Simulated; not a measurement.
# CaSnSi2O6, HSE06: a self-consistent calculation at fixed positions

Program: an electronic-structure code (development build), plane waves with its own PAW datasets. The cell is a known structure type with other elements put in, then strained and with its atoms displaced. It was generated, and needn't be a real material.

## Input

Lengths are in Å, energies in eV and positions fractional. Keys for the starting density, mixing and convergence are left out.

```yaml
crystal:
  lattice:
    - [2.526649, 4.424409, -0.014293]
    - [-2.615012, 4.475426, -0.047489]
    - [-2.548933, 1.469455, 5.666166]
  atoms:
    - { symbol: Ca, position: [0.014512, 0.971672, 0.01013] }
    - { symbol: Sn, position: [0.500023, 0.997929, 0.501162] }
    - { symbol: Si, position: [0.234998, 0.514742, 0.720765] }
    - { symbol: Si, position: [0.742069, 0.496933, 0.274718] }
    - { symbol: O, position: [0.51706, 0.216296, 0.730628] }
    - { symbol: O, position: [0.272883, 0.785479, 0.722921] }
    - { symbol: O, position: [0.959085, 0.541962, 0.728071] }
    - { symbol: O, position: [0.474422, 0.79088, 0.276162] }
    - { symbol: O, position: [0.722863, 0.219738, 0.280367] }
    - { symbol: O, position: [0.055182, 0.435756, 0.282975] }
kpoints:
  mp_grid: { grid: [3, 3, 2], shift: [0, 0, 0] }
magnetization:
  spin_polarized: false
scf:
  occupations: { method: methfessel_paxton, width: 0.0467 }
hamiltonian:
  pseudopotentials: { kind: paw }
  xc: hse06
basis:
  ecutwfc: 420
```

## Result

The hybrid ran on the mesh above. Its free energy and density were then corrected to a 4×5×3 mesh, by adding the change that a PBE run showed between the two meshes.

- Free energy: -12523.2065 eV per cell, -1252.3207 eV per atom (its zero depends on the PAW datasets)
- Valence electrons: 68
- k-points at the start of the run: 10
- Spin: not polarised

Electrons near each atom are the smooth valence density's integral over a sphere (radii in Å: Ca 1.40, Sn 1.40, Si 1.40, O 0.95). The spheres may overlap, only waves up to 11 Å⁻¹ are summed, and the values aren't ionic charges.

| Atom | Electrons |
|---|---|
| Ca 1 | 8.33 |
| Sn 2 | 12.52 |
| Si 3 | 9.15 |
| Si 4 | 8.74 |
| O 5 | 5.98 |
| O 6 | 5.96 |
| O 7 | 6.10 |
| O 8 | 6.01 |
| O 9 | 5.98 |
| O 10 | 6.00 |

Long-wave Fourier components of the smooth valence density, as its integral over the cell times exp(-iG·r), in electrons:

| h k l | d, Å | Re | Im |
|---|---|---|---|
| 0 0 1 | 5.692 | -10.0 | -0.26 |
| 0 1 1 | 4.323 | -5.41 | 0.53 |
| 1 1 0 | 4.320 | -4.92 | 0.20 |
| 1 0 0 | 4.277 | -5.26 | -1.37 |
| 0 1 0 | 4.003 | 7.88 | 0.67 |
| 1 1 1 | 3.924 | 6.49 | 0.14 |
| 1 0 -1 | 3.914 | 7.57 | -0.44 |
| 1 1 -1 | 3.102 | 22.6 | 1.42 |
| 1 0 1 | 3.075 | 21.2 | -0.42 |
| 0 1 2 | 3.066 | 22.2 | 0.52 |
| 0 0 2 | 2.846 | -13.9 | 0.24 |
| 0 1 -1 | 2.742 | 1.32 | 1.50 |
| 1 0 -2 | 2.696 | 1.48 | 0.60 |
| 1 1 2 | 2.691 | 0.85 | -0.44 |

This state isn't known to be the ground state.
